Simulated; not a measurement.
# Sr, PBE: a self-consistent calculation at fixed positions

Program: an electronic-structure code (development build), plane waves with its own PAW datasets. The system is an isolated atom, molecule or cluster in a periodic box.

## Input

Lengths are in Å, energies in eV and positions fractional. Keys for the starting density, mixing and convergence are left out.

```yaml
crystal:
  lattice:
    - [6.952731, 0.0, 0.0]
    - [0.0, 7.847675, 0.0]
    - [0.0, 0.0, 7.725748]
  atoms:
    - { symbol: Sr, position: [0.218826, 0.40578, 0.271533] }
kpoints:
  mp_grid: { grid: [1, 1, 1], shift: [0.0, 0.0, 0.0] }
magnetization:
  spin_polarized: false
scf:
  occupations: { method: fermi_dirac }
  lower_state_search: "off"
hamiltonian:
  pseudopotentials: { kind: paw }
  xc: pbe
basis:
  ecutwfc: 420
```

## Result

- Free energy: -3543.2157 eV per cell, -3543.2157 eV per atom (its zero depends on the PAW datasets)
- Energy extrapolated to zero smearing: -3543.2156 eV per cell
- Valence electrons: 10
- k-points at the start of the run: 1
- Spin: not polarised

Electrons near each atom are the smooth valence density's integral over a sphere (radii in Å: Sr 1.40). The spheres may overlap, only waves up to 11 Å⁻¹ are summed, and the values aren't ionic charges.

| Atom | Electrons |
|---|---|
| Sr 1 | 7.85 |

Long-wave Fourier components of the smooth valence density, as its integral over the cell times exp(-iG·r), in electrons:

| h k l | d, Å | Re | Im |
|---|---|---|---|
| 0 1 0 | 7.848 | -6.94 | -4.67 |
| 0 0 1 | 7.726 | -1.12 | -8.23 |
| 1 0 0 | 6.953 | 1.54 | -7.77 |
| 0 1 1 | 5.505 | -3.20 | 6.51 |
| 0 1 -1 | 5.505 | 4.82 | -5.42 |
| 1 1 0 | 5.204 | -4.96 | 4.94 |
| 1 -1 0 | 5.204 | 2.70 | 6.45 |
| 1 0 1 | 5.168 | -6.95 | -0.42 |
| 1 0 -1 | 5.168 | 6.59 | 2.26 |
| 1 1 1 | 4.316 | 4.98 | 3.81 |
| 1 1 -1 | 4.316 | -3.78 | -5.00 |
| 1 -1 1 | 4.316 | 5.41 | -3.18 |
| 1 -1 -1 | 4.316 | -6.06 | 1.62 |
| 0 2 0 | 3.924 | 2.24 | 5.50 |

This state isn't known to be the ground state.
